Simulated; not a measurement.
# Be10Ce2, PBE: a self-consistent calculation at fixed positions

Program: an electronic-structure code (development build), plane waves with its own PAW datasets. The cell is a known structure type with other elements put in, then strained and with its atoms displaced. It was generated, and needn't be a real material.

## Input

Lengths are in Å, energies in eV and positions fractional. Keys for the starting density, mixing and convergence are left out.

```yaml
crystal:
  lattice:
    - [4.838319, 0.037535, -0.016423]
    - [-2.386654, 4.014629, 0.035652]
    - [-0.027126, 0.052337, 7.961935]
  atoms:
    - { symbol: Be, position: [0.340482, 0.663877, 0.646149] }
    - { symbol: Be, position: [0.669563, 0.333825, 0.140662] }
    - { symbol: Be, position: [0.163994, 0.842067, 0.947499] }
    - { symbol: Be, position: [0.337439, 0.163646, 0.453227] }
    - { symbol: Be, position: [0.173929, 0.337339, 0.957089] }
    - { symbol: Be, position: [0.819438, 0.164052, 0.456273] }
    - { symbol: Be, position: [0.660529, 0.824838, 0.947964] }
    - { symbol: Be, position: [0.84522, 0.673741, 0.456192] }
    - { symbol: Be, position: [0.999931, 0.002567, 0.175073] }
    - { symbol: Be, position: [0.009494, 0.005813, 0.687883] }
    - { symbol: Ce, position: [0.33485, 0.663527, 0.256094] }
    - { symbol: Ce, position: [0.673449, 0.348428, 0.754282] }
kpoints:
  mp_grid: { grid: [4, 5, 3], shift: [0.0, 0.5, 0.0] }
magnetization:
  spin_polarized: false
scf:
  occupations: { method: fermi_dirac }
  lower_state_search: "off"
hamiltonian:
  pseudopotentials: { kind: paw }
  xc: pbe
basis:
  ecutwfc: 420
```

## Result

- Free energy: -14074.4881 eV per cell, -1172.8740 eV per atom (its zero depends on the PAW datasets)
- Energy extrapolated to zero smearing: -14074.3291 eV per cell
- Valence electrons: 44
- k-points at the start of the run: 31
- Spin: not polarised

Electrons near each atom are the smooth valence density's integral over a sphere (radii in Å: Be 1.31, Ce 1.40). The spheres may overlap, only waves up to 11 Å⁻¹ are summed, and the values aren't ionic charges.

| Atom | Electrons |
|---|---|
| Be 1 | 1.56 |
| Be 2 | 1.54 |
| Be 3 | 1.93 |
| Be 4 | 1.89 |
| Be 5 | 1.95 |
| Be 6 | 1.89 |
| Be 7 | 1.92 |
| Be 8 | 1.92 |
| Be 9 | 1.91 |
| Be 10 | 1.93 |
| Ce 11 | 9.56 |
| Ce 12 | 9.59 |

Long-wave Fourier components of the smooth valence density, as its integral over the cell times exp(-iG·r), in electrons:

| h k l | d, Å | Re | Im |
|---|---|---|---|
| 0 0 1 | 7.961 | 0.01 | 0.24 |
| 1 0 0 | 4.178 | -4.85 | 0.12 |
| 1 -1 0 | 4.120 | -4.33 | -0.21 |
| 0 1 0 | 4.033 | -5.40 | 0.28 |
| 0 0 2 | 3.981 | -10.2 | 0.84 |
| 1 0 1 | 3.701 | -9.10 | -0.12 |
| 1 0 -1 | 3.698 | 9.32 | -0.65 |
| 1 -1 -1 | 3.678 | -9.07 | 0.08 |
| 1 -1 1 | 3.640 | 9.51 | 0.61 |
| 0 1 1 | 3.617 | 8.44 | -0.09 |
| 0 1 -1 | 3.578 | -8.34 | 0.62 |
| 1 0 2 | 2.883 | 3.98 | -0.45 |
| 1 -1 -2 | 2.881 | 3.69 | 0.33 |
| 1 0 -2 | 2.881 | 3.77 | 0.30 |

This state isn't known to be the ground state.
